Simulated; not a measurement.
# CrRh3, PBEsol +U: a self-consistent calculation at fixed positions

Program: an electronic-structure code (development build), plane waves with its own PAW datasets. The cell is a known structure type with other elements put in, at an estimated volume. It was generated, and needn't be a real material.

## Input

Lengths are in Å, energies in eV and positions fractional. Keys for the starting density, mixing and convergence are left out.

```yaml
crystal:
  lattice:
    - [3.80441123, 0.0, 0.0]
    - [0.0, 3.80441123, 0.0]
    - [0.0, 0.0, 3.80441123]
  atoms:
    - { symbol: Cr, position: [0.0, 0.0, 0.0], spin: 3, spin_axis: [0.14944, 0.23254, 0.96104] }
    - { symbol: Rh, position: [0.0, 0.5, 0.5], spin: 1, spin_axis: [-0.00312, 0.73485, 0.67822] }
    - { symbol: Rh, position: [0.5, 0.0, 0.5], spin: 1, spin_axis: [-0.28753, -0.89624, 0.33775] }
    - { symbol: Rh, position: [0.5, 0.5, 0.0], spin: 1, spin_axis: [-0.22902, 0.96594, -0.12046] }
kpoints:
  mp_grid: { grid: [5, 5, 5], shift: [0.5, 0.5, 0.5] }
magnetization:
  noncollinear: true
  spin_orbit: false
scf:
  occupations: { method: fermi_dirac }
hamiltonian:
  pseudopotentials: { kind: paw }
  xc: pbesol
  hubbard:
    projectors: all-electron-ortho-atomic
    sites: [{ species: Cr, l: d, u_eff: 4.88 }]
basis:
  ecutwfc: 420
```

## Result

- Free energy: -22362.5202 eV per cell, -5590.6300 eV per atom (its zero depends on the PAW datasets)
- Energy extrapolated to zero smearing: -22362.4452 eV per cell
- Valence electrons: 65
- k-points at the start of the run: 63
- Spin: spinor wavefunctions
- Total spin moment of the cell: about (0.5, 0.6, 2.7) μB

Electrons near each atom are the smooth valence density's integral over a sphere (radii in Å: Cr 1.40, Rh 1.40). The spheres may overlap, only waves up to 11 Å⁻¹ are summed, and the values aren't ionic charges. The spin moments are the program's own, under a smooth weight round each atom that overlaps its neighbours', so an atom can show some of a neighbour's spin and they needn't add up to the total.

| Atom | Electrons | Spin moment (x, y, z), μB |
|---|---|---|
| Cr 1 | 13.50 | 0.53, 0.76, 3.22 |
| Rh 2 | 16.45 | -0.05, -0.07, -0.29 |
| Rh 3 | 16.45 | -0.05, -0.07, -0.29 |
| Rh 4 | 16.45 | -0.05, -0.07, -0.29 |

Eigenvalues of the Hubbard occupation matrices (spin and orbital together):

- Cr 1 3d: 0.07 0.07 0.10 0.10 0.10 0.86 0.86 0.86 0.94 0.94

Long-wave Fourier components of the smooth valence density, as its integral over the cell times exp(-iG·r), in electrons:

| h k l | d, Å | Re | Im |
|---|---|---|---|
| 0 0 1 | 3.804 | -1.86 | 0.00 |
| 0 1 0 | 3.804 | -1.86 | 0.00 |
| 1 0 0 | 3.804 | -1.86 | 0.00 |
| 0 1 1 | 2.690 | -0.96 | 0.00 |
| 0 1 -1 | 2.690 | -0.96 | 0.00 |
| 1 0 1 | 2.690 | -0.96 | 0.00 |
| 1 0 -1 | 2.690 | -0.96 | 0.00 |
| 1 1 0 | 2.690 | -0.96 | 0.00 |
| 1 -1 0 | 2.690 | -0.96 | 0.00 |
| 1 1 1 | 2.196 | 30.1 | 0.00 |
| 1 1 -1 | 2.196 | 30.1 | 0.00 |
| 1 -1 1 | 2.196 | 30.1 | 0.00 |
| 1 -1 -1 | 2.196 | 30.1 | 0.00 |
| 0 0 2 | 1.902 | 24.7 | 0.00 |

This state isn't known to be the ground state.
